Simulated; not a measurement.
# Er10Ge6, PBE: a self-consistent calculation at fixed positions

Program: an electronic-structure code (development build), plane waves with its own PAW datasets. The cell matches entry 1527420 of the Crystallography Open Database, at 1.042 times its volume per atom.

## Input

Lengths are in Å, energies in eV and positions fractional. Keys for the starting density, mixing and convergence are left out.

```yaml
crystal:
  lattice:
    - [4.232595, 7.331067, 0.0]
    - [-4.232595, 7.331067, 0.0]
    - [0.0, 0.0, 6.346358]
  atoms:
    - { symbol: Er, position: [0.3333, 0.3334, 0.0] }
    - { symbol: Er, position: [0.6666, 0.6667, 0.5] }
    - { symbol: Er, position: [0.6667, 0.6666, 0.0] }
    - { symbol: Er, position: [0.3334, 0.3333, 0.5] }
    - { symbol: Ge, position: [0.61, 0.39, 0.25] }
    - { symbol: Ge, position: [0.61, 0.0, 0.75] }
    - { symbol: Ge, position: [0.0, 0.61, 0.25] }
    - { symbol: Ge, position: [0.39, 0.61, 0.75] }
    - { symbol: Ge, position: [0.39, 0.0, 0.25] }
    - { symbol: Ge, position: [0.0, 0.39, 0.75] }
    - { symbol: Er, position: [0.24, 0.76, 0.25] }
    - { symbol: Er, position: [0.24, 0.0, 0.75] }
    - { symbol: Er, position: [0.0, 0.24, 0.25] }
    - { symbol: Er, position: [0.76, 0.24, 0.75] }
    - { symbol: Er, position: [0.76, 0.0, 0.25] }
    - { symbol: Er, position: [0.0, 0.76, 0.75] }
kpoints:
  mp_grid: { grid: [3, 3, 3], shift: [0.0, 0.0, 0.5] }
magnetization:
  spin_polarized: false
scf:
  occupations: { method: fermi_dirac }
  lower_state_search: "off"
hamiltonian:
  pseudopotentials: { kind: paw }
  xc: pbe
basis:
  ecutwfc: 420
```

## Result

- Free energy: -146641.7597 eV per cell, -9165.1100 eV per atom (its zero depends on the PAW datasets)
- Energy extrapolated to zero smearing: -146639.0434 eV per cell
- Valence electrons: 304
- k-points at the start of the run: 10
- Spin: not polarised

Electrons near each atom are the smooth valence density's integral over a sphere (radii in Å: Er 1.40, Ge 1.40). The spheres may overlap, only waves up to 11 Å⁻¹ are summed, and the values aren't ionic charges.

| Atom | Electrons |
|---|---|
| Er 1 | 20.07 |
| Er 2 | 20.07 |
| Er 3 | 20.07 |
| Er 4 | 20.07 |
| Ge 5 | 13.01 |
| Ge 6 | 13.01 |
| Ge 7 | 13.01 |
| Ge 8 | 13.01 |
| Ge 9 | 13.01 |
| Ge 10 | 13.01 |
| Er 11 | 19.98 |
| Er 12 | 19.98 |
| Er 13 | 19.98 |
| Er 14 | 19.98 |
| Er 15 | 19.98 |
| Er 16 | 19.98 |

Long-wave Fourier components of the smooth valence density, as its integral over the cell times exp(-iG·r), in electrons:

| h k l | d, Å | Re | Im |
|---|---|---|---|
| 0 1 0 | 7.331 | -9.11 | 0.00 |
| 1 0 0 | 7.331 | -9.11 | 0.00 |
| 1 1 0 | 7.331 | -9.08 | 0.00 |
| 1 -1 0 | 4.233 | 8.35 | 0.00 |
| 1 2 0 | 4.233 | 8.35 | 0.00 |
| 2 1 0 | 4.233 | 8.35 | 0.00 |
| 0 2 0 | 3.666 | -35.1 | 0.00 |
| 2 0 0 | 3.666 | -35.1 | 0.00 |
| 2 2 0 | 3.666 | -35.1 | 0.00 |
| 1 -1 1 | 3.521 | 11.7 | 0.00 |
| 1 -1 -1 | 3.521 | -11.7 | 0.00 |
| 1 2 1 | 3.521 | 11.7 | 0.00 |
| 1 2 -1 | 3.521 | -11.7 | 0.00 |
| 2 1 1 | 3.521 | -11.7 | 0.00 |

This state isn't known to be the ground state.
